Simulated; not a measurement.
# Sr4Cu2N6, PBE: a self-consistent calculation at fixed positions

Program: an electronic-structure code (development build), plane waves with its own PAW datasets. The cell is a known structure type with other elements put in, at an estimated volume. It was generated, and needn't be a real material.

## Input

Lengths are in Å, energies in eV and positions fractional. Keys for the starting density, mixing and convergence are left out.

```yaml
crystal:
  lattice:
    - [0.0, -3.90420365, 3.47805508]
    - [0.0, 3.90420365, 3.47805508]
    - [6.33135766, 1.95210232, -1.73902754]
  atoms:
    - { symbol: Sr, position: [0.1024, 0.25, 0.7048] }
    - { symbol: Sr, position: [0.6024, 0.75, 0.7048] }
    - { symbol: Sr, position: [0.3976, 0.25, 0.2952] }
    - { symbol: Sr, position: [0.8976, 0.75, 0.2952] }
    - { symbol: Cu, position: [0.25, 0.75, 0.0] }
    - { symbol: Cu, position: [0.75, 0.25, 0.0] }
    - { symbol: "N", position: [0.404, 0.75, 0.308] }
    - { symbol: "N", position: [0.904, 0.25, 0.308] }
    - { symbol: "N", position: [0.096, 0.75, 0.692] }
    - { symbol: "N", position: [0.596, 0.25, 0.692] }
    - { symbol: "N", position: [0.0, 0.0, 0.0] }
    - { symbol: "N", position: [0.5, 0.5, 0.0] }
kpoints:
  mp_grid: { grid: [4, 4, 3], shift: [0.5, 0.0, 0.0] }
magnetization:
  spin_polarized: false
scf:
  occupations: { method: fermi_dirac }
hamiltonian:
  pseudopotentials: { kind: paw }
  xc: pbe
basis:
  ecutwfc: 420
```

## Result

- Free energy: -29729.1975 eV per cell, -2477.4331 eV per atom (its zero depends on the PAW datasets)
- Energy extrapolated to zero smearing: -29728.9996 eV per cell
- Valence electrons: 108
- k-points at the start of the run: 24
- Spin: not polarised

Electrons near each atom are the smooth valence density's integral over a sphere (radii in Å: Sr 1.40, Cu 1.40, N 1.02). The spheres may overlap, only waves up to 11 Å⁻¹ are summed, and the values aren't ionic charges.

| Atom | Electrons |
|---|---|
| Sr 1 | 8.26 |
| Sr 2 | 8.26 |
| Sr 3 | 8.26 |
| Sr 4 | 8.26 |
| Cu 5 | 19.26 |
| Cu 6 | 19.26 |
| N 7 | 4.66 |
| N 8 | 4.66 |
| N 9 | 4.66 |
| N 10 | 4.66 |
| N 11 | 4.72 |
| N 12 | 4.72 |

Long-wave Fourier components of the smooth valence density, as its integral over the cell times exp(-iG·r), in electrons:

| h k l | d, Å | Re | Im |
|---|---|---|---|
| 0 0 1 | 6.331 | 28.8 | 0.00 |
| 1 -1 0 | 3.731 | -18.3 | 0.00 |
| 1 -1 -1 | 3.731 | -18.3 | 0.00 |
| 1 1 -1 | 3.354 | 33.3 | 0.00 |
| 1 1 0 | 3.354 | 33.3 | 0.00 |
| 0 0 2 | 3.166 | 8.96 | 0.00 |
| 1 -1 1 | 2.866 | -25.3 | 0.00 |
| 1 -1 -2 | 2.866 | -25.3 | 0.00 |
| 1 1 -2 | 2.684 | 36.6 | 0.00 |
| 1 1 1 | 2.684 | 36.6 | 0.00 |
| 0 2 0 | 2.597 | -48.3 | 0.00 |
| 2 0 -1 | 2.597 | -48.3 | 0.00 |
| 2 0 -2 | 2.403 | -12.6 | 0.00 |
| 0 2 1 | 2.403 | -12.6 | 0.00 |

This state isn't known to be the ground state.
